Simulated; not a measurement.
# Se8Cr5TlS, PBEsol: a self-consistent calculation at fixed positions

Program: an electronic-structure code (development build), plane waves with its own PAW datasets. The cell is a crystal's, with a point defect. It was generated, and needn't be a real material.

## Input

Lengths are in Å, energies in eV and positions fractional. Keys for the starting density, mixing and convergence are left out.

```yaml
crystal:
  lattice:
    - [-0.087379, 3.771606, 0.017089]
    - [9.643638, -2.1131, -0.046575]
    - [2.365013, -0.096287, -8.72172]
  atoms:
    - { symbol: Se, position: [0.965543, 0.856368, 0.670292] }
    - { symbol: Se, position: [0.086354, 0.139221, 0.335713] }
    - { symbol: Cr, position: [0.771169, 0.600832, 0.839815] }
    - { symbol: Cr, position: [0.223448, 0.424441, 0.173051] }
    - { symbol: Se, position: [0.697076, 0.331833, 0.997416] }
    - { symbol: Se, position: [0.335948, 0.662115, 0.990114] }
    - { symbol: Cr, position: [0.193944, 0.316151, 0.506521] }
    - { symbol: Cr, position: [0.830602, 0.685665, 0.471023] }
    - { symbol: Se, position: [0.580646, 0.175997, 0.690128] }
    - { symbol: Se, position: [0.369275, 0.834437, 0.319807] }
    - { symbol: Se, position: [0.23438, 0.52473, 0.667484] }
    - { symbol: Se, position: [0.761264, 0.466343, 0.346751] }
    - { symbol: Cr, position: [0.510014, 0.004672, 0.504762] }
    - { symbol: Tl, position: [0.007781, 0.995117, 0.016578] }
    - { symbol: S, position: [0.794842, 0.754586, 0.187859] }
kpoints:
  mp_grid: { grid: [5, 2, 2], shift: [0.0, 0.5, 0.5] }
magnetization:
  spin_polarized: false
scf:
  occupations: { method: fermi_dirac }
  lower_state_search: "off"
hamiltonian:
  pseudopotentials: { kind: paw }
  xc: pbesol
basis:
  ecutwfc: 420
```

## Result

- Free energy: -72318.3720 eV per cell, -4821.2248 eV per atom (its zero depends on the PAW datasets)
- Energy extrapolated to zero smearing: -72317.9356 eV per cell
- Valence electrons: 217
- k-points at the start of the run: 10
- Spin: not polarised

Electrons near each atom are the smooth valence density's integral over a sphere (radii in Å: Se 1.40, Cr 1.40, Tl 1.40, S 1.32). The spheres may overlap, only waves up to 11 Å⁻¹ are summed, and the values aren't ionic charges.

| Atom | Electrons |
|---|---|
| Se 1 | 14.99 |
| Se 2 | 14.99 |
| Cr 3 | 13.28 |
| Cr 4 | 13.18 |
| Se 5 | 14.82 |
| Se 6 | 15.09 |
| Cr 7 | 13.17 |
| Cr 8 | 13.23 |
| Se 9 | 14.87 |
| Se 10 | 15.13 |
| Se 11 | 14.92 |
| Se 12 | 15.12 |
| Cr 13 | 13.22 |
| Tl 14 | 11.26 |
| S 15 | 5.44 |

Long-wave Fourier components of the smooth valence density, as its integral over the cell times exp(-iG·r), in electrons:

| h k l | d, Å | Re | Im |
|---|---|---|---|
| 0 1 0 | 9.249 | -19.4 | 5.87 |
| 0 0 1 | 8.712 | -25.2 | -5.58 |
| 0 1 1 | 7.395 | -22.1 | 3.18 |
| 0 1 -1 | 5.639 | -10.8 | 4.72 |
| 0 2 0 | 4.625 | 3.29 | 0.33 |
| 0 2 1 | 4.624 | 21.7 | -2.92 |
| 0 1 2 | 4.418 | -5.71 | -7.45 |
| 0 0 2 | 4.356 | 11.8 | 3.25 |
| 1 -1 0 | 3.724 | 2.26 | -7.64 |
| 0 2 -1 | 3.699 | -21.4 | -1.76 |
| 0 2 2 | 3.697 | 11.0 | -4.48 |
| 1 0 0 | 3.662 | 5.82 | -2.70 |
| 0 1 -2 | 3.591 | 8.89 | 0.97 |
| 1 -1 -1 | 3.504 | -13.9 | 8.75 |

This state isn't known to be the ground state.
